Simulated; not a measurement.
# Mg2Cu4, PBEsol +U: a self-consistent calculation at fixed positions

Program: an electronic-structure code (development build), plane waves with its own PAW datasets. The cell is strained, with displaced atoms. It was generated, and needn't be a real material.

## Input

Lengths are in Å, energies in eV and positions fractional. Keys for the starting density, mixing and convergence are left out.

```yaml
crystal:
  lattice:
    - [0.050986, 3.429598, 3.432506]
    - [3.514221, -0.023184, 3.506676]
    - [3.473575, 3.463122, 0.017462]
  atoms:
    - { symbol: Mg, position: [0.342244, 0.304031, 0.425859] }
    - { symbol: Mg, position: [0.584101, 0.630512, 0.703542] }
    - { symbol: Cu, position: [0.941424, 0.035087, 0.020312], spin: 1, spin_axis: [0.3493, 0.70773, 0.61409] }
    - { symbol: Cu, position: [0.436815, 0.945972, 0.031679], spin: 1, spin_axis: [0.15752, 0.98406, 0.08255] }
    - { symbol: Cu, position: [0.056067, 0.962265, 0.509125], spin: 1, spin_axis: [-0.7682, 0.57057, 0.29038] }
    - { symbol: Cu, position: [0.956328, 0.501405, 0.055594], spin: 1, spin_axis: [-0.25745, 0.38828, -0.88485] }
kpoints:
  mp_grid: { grid: [5, 5, 5], shift: [0.5, 0.0, 0.5] }
magnetization:
  noncollinear: true
  spin_orbit: false
scf:
  occupations: { method: fermi_dirac }
hamiltonian:
  pseudopotentials: { kind: paw }
  xc: pbesol
  hubbard:
    projectors: all-electron-ortho-atomic
    sites: [{ species: Cu, l: d, u_eff: 6.11 }]
basis:
  ecutwfc: 420
```

## Result

- Free energy: -30177.2085 eV per cell, -5029.5347 eV per atom (its zero depends on the PAW datasets)
- Energy extrapolated to zero smearing: -30177.1811 eV per cell
- Valence electrons: 96
- k-points at the start of the run: 125
- Spin: spinor wavefunctions, with every site's spin moment under 0.01 μB

Electrons near each atom are the smooth valence density's integral over a sphere (radii in Å: Mg 1.40, Cu 1.40). The spheres may overlap, only waves up to 11 Å⁻¹ are summed, and the values aren't ionic charges.

| Atom | Electrons |
|---|---|
| Mg 1 | 9.15 |
| Mg 2 | 9.16 |
| Cu 3 | 18.89 |
| Cu 4 | 19.03 |
| Cu 5 | 18.95 |
| Cu 6 | 18.78 |

Eigenvalues of the Hubbard occupation matrices (spin and orbital together):

- Cu 3 3d: 0.99 0.99 0.99 0.99 0.99 0.99 0.99 0.99 0.99 0.99
- Cu 4 3d: 0.98 0.98 0.99 0.99 0.99 0.99 0.99 0.99 0.99 0.99
- Cu 5 3d: 0.99 0.99 0.99 0.99 0.99 0.99 0.99 0.99 0.99 0.99
- Cu 6 3d: 0.99 0.99 0.99 0.99 0.99 0.99 0.99 0.99 0.99 0.99

Long-wave Fourier components of the smooth valence density, as its integral over the cell times exp(-iG·r), in electrons:

| h k l | d, Å | Re | Im |
|---|---|---|---|
| 0 1 0 | 4.051 | 22.7 | 4.15 |
| 1 1 1 | 4.015 | -15.8 | -3.42 |
| 0 0 1 | 3.988 | 21.7 | -5.84 |
| 1 0 0 | 3.937 | 19.7 | -4.29 |
| 0 1 1 | 3.467 | -4.65 | 0.54 |
| 1 1 0 | 3.460 | 1.37 | -15.4 |
| 1 0 1 | 3.458 | 0.18 | 5.84 |
| 1 2 1 | 2.482 | -6.28 | -17.4 |
| 0 1 -1 | 2.466 | 9.81 | 4.64 |
| 1 1 2 | 2.452 | -9.53 | 1.10 |
| 1 -1 0 | 2.444 | 8.50 | -4.10 |
| 2 1 1 | 2.426 | -16.1 | 16.3 |
| 1 0 -1 | 2.417 | 8.99 | 17.8 |
| 1 2 0 | 2.111 | 38.4 | -0.15 |

This state isn't known to be the ground state.
